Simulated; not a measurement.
# Ge3Co3Ca3, PBE: a self-consistent calculation at fixed positions

Program: an electronic-structure code (development build), plane waves with its own PAW datasets. The cell is a known structure type with other elements put in, then strained and with its atoms displaced. It was generated, and needn't be a real material.

## Input

Lengths are in Å, energies in eV and positions fractional. Keys for the starting density, mixing and convergence are left out.

```yaml
crystal:
  lattice:
    - [2.290725, 3.999751, -0.001777]
    - [-2.312676, 4.012424, -0.030598]
    - [0.0631, -0.040925, 10.260491]
  atoms:
    - { symbol: Ge, position: [0.997906, 0.01741, 0.002288] }
    - { symbol: Co, position: [0.982422, 0.004792, 0.28912] }
    - { symbol: Co, position: [0.999855, 0.005997, 0.703561] }
    - { symbol: Ca, position: [0.323222, 0.339564, 0.502069] }
    - { symbol: Co, position: [0.674321, 0.646292, 0.004953] }
    - { symbol: Ca, position: [0.336277, 0.332745, 0.155754] }
    - { symbol: Ca, position: [0.322844, 0.33932, 0.834175] }
    - { symbol: Ge, position: [0.669203, 0.660557, 0.365011] }
    - { symbol: Ge, position: [0.652653, 0.682041, 0.631376] }
kpoints:
  mp_grid: { grid: [5, 5, 2], shift: [0.0, 0.5, 0.5] }
magnetization:
  spin_polarized: false
scf:
  occupations: { method: fermi_dirac }
  lower_state_search: "off"
hamiltonian:
  pseudopotentials: { kind: paw }
  xc: pbe
basis:
  ecutwfc: 420
```

## Result

- Free energy: -33713.7961 eV per cell, -3745.9773 eV per atom (its zero depends on the PAW datasets)
- Energy extrapolated to zero smearing: -33713.5689 eV per cell
- Valence electrons: 123
- k-points at the start of the run: 25
- Spin: not polarised

Electrons near each atom are the smooth valence density's integral over a sphere (radii in Å: Ge 1.40, Co 1.39, Ca 1.40). The spheres may overlap, only waves up to 11 Å⁻¹ are summed, and the values aren't ionic charges.

| Atom | Electrons |
|---|---|
| Ge 1 | 12.84 |
| Co 2 | 16.19 |
| Co 3 | 16.21 |
| Ca 4 | 8.47 |
| Co 5 | 16.30 |
| Ca 6 | 8.53 |
| Ca 7 | 8.51 |
| Ge 8 | 12.79 |
| Ge 9 | 12.81 |

Long-wave Fourier components of the smooth valence density, as its integral over the cell times exp(-iG·r), in electrons:

| h k l | d, Å | Re | Im |
|---|---|---|---|
| 0 0 1 | 10.260 | 3.76 | -0.68 |
| 0 0 2 | 5.130 | -0.27 | -3.20 |
| 1 1 0 | 4.006 | 11.8 | -14.9 |
| 0 1 0 | 4.001 | 9.55 | 11.0 |
| 1 0 0 | 3.982 | 11.5 | 15.0 |
| 0 1 -1 | 3.746 | 1.50 | -3.67 |
| 1 1 -1 | 3.742 | 3.72 | -0.09 |
| 1 1 1 | 3.721 | 5.25 | -1.31 |
| 1 0 1 | 3.721 | 7.26 | -0.75 |
| 0 1 1 | 3.709 | 1.84 | -2.43 |
| 1 0 -1 | 3.704 | 1.36 | 0.03 |
| 0 0 3 | 3.420 | 41.3 | -0.72 |
| 0 1 -2 | 3.178 | -20.3 | 9.46 |
| 1 1 -2 | 3.170 | -16.4 | -10.1 |

This state isn't known to be the ground state.
